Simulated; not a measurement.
# ThPb3, a composed functional: a self-consistent calculation at fixed positions

Program: an electronic-structure code (development build), plane waves with its own PAW datasets. The cell is strained, with displaced atoms. It was generated, and needn't be a real material.

## Input

Lengths are in Å, energies in eV and positions fractional. Keys for the starting density, mixing and convergence are left out.

```yaml
crystal:
  lattice:
    - [4.876368, -0.008549, 0.024582]
    - [-0.008549, 4.820226, 0.015726]
    - [0.024582, 0.015726, 4.869859]
  atoms:
    - { symbol: Th, position: [0.018065, 0.026017, 0.945457] }
    - { symbol: Pb, position: [0.016397, 0.481387, 0.513295] }
    - { symbol: Pb, position: [0.51039, 0.073513, 0.468955] }
    - { symbol: Pb, position: [0.510092, 0.528378, 0.979462] }
kpoints:
  mp_grid: { grid: [2, 2, 2], shift: [0, 0, 0] }
magnetization:
  spin_polarized: false
scf:
  occupations: { method: fermi_dirac, width: 0.0587 }
hamiltonian:
  pseudopotentials: { kind: paw }
  xc:
    exchange: hjs_pbesol
    correlation: pbesol
    exx: { coeff: 0.265, omega: 0.208 }
basis:
  ecutwfc: 420
```

## Result

The hybrid ran on the mesh above. Its free energy and density were then corrected to a 4×4×4 mesh, by adding the change that a PBEsol run showed between the two meshes.

- Free energy: -48507.0299 eV per cell, -12126.7575 eV per atom (its zero depends on the PAW datasets)
- Valence electrons: 54
- k-points at the start of the run: 8
- Spin: not polarised

Electrons near each atom are the smooth valence density's integral over a sphere (radii in Å: Th 1.40, Pb 1.40). The spheres may overlap, only waves up to 11 Å⁻¹ are summed, and the values aren't ionic charges.

| Atom | Electrons |
|---|---|
| Th 1 | 8.44 |
| Pb 2 | 12.16 |
| Pb 3 | 12.11 |
| Pb 4 | 12.13 |

Long-wave Fourier components of the smooth valence density, as its integral over the cell times exp(-iG·r), in electrons:

| h k l | d, Å | Re | Im |
|---|---|---|---|
| 1 0 0 | 4.876 | -3.40 | -0.57 |
| 0 0 1 | 4.870 | -3.60 | 2.74 |
| 0 1 0 | 4.820 | -4.37 | -5.30 |
| 1 0 1 | 3.463 | -3.88 | 3.29 |
| 0 1 1 | 3.437 | -3.59 | 3.80 |
| 1 -1 0 | 3.434 | -3.03 | -0.20 |
| 1 0 -1 | 3.428 | -4.51 | -2.53 |
| 1 1 0 | 3.422 | -3.11 | 0.80 |
| 0 1 -1 | 3.415 | -2.52 | 7.12 |
| 1 1 1 | 2.815 | 23.7 | -3.32 |
| 1 -1 1 | 2.810 | 22.1 | 4.72 |
| 1 -1 -1 | 2.803 | 23.7 | -0.59 |
| 1 1 -1 | 2.784 | 20.9 | -8.20 |
| 2 0 0 | 2.438 | 19.4 | -3.19 |

This state isn't known to be the ground state.
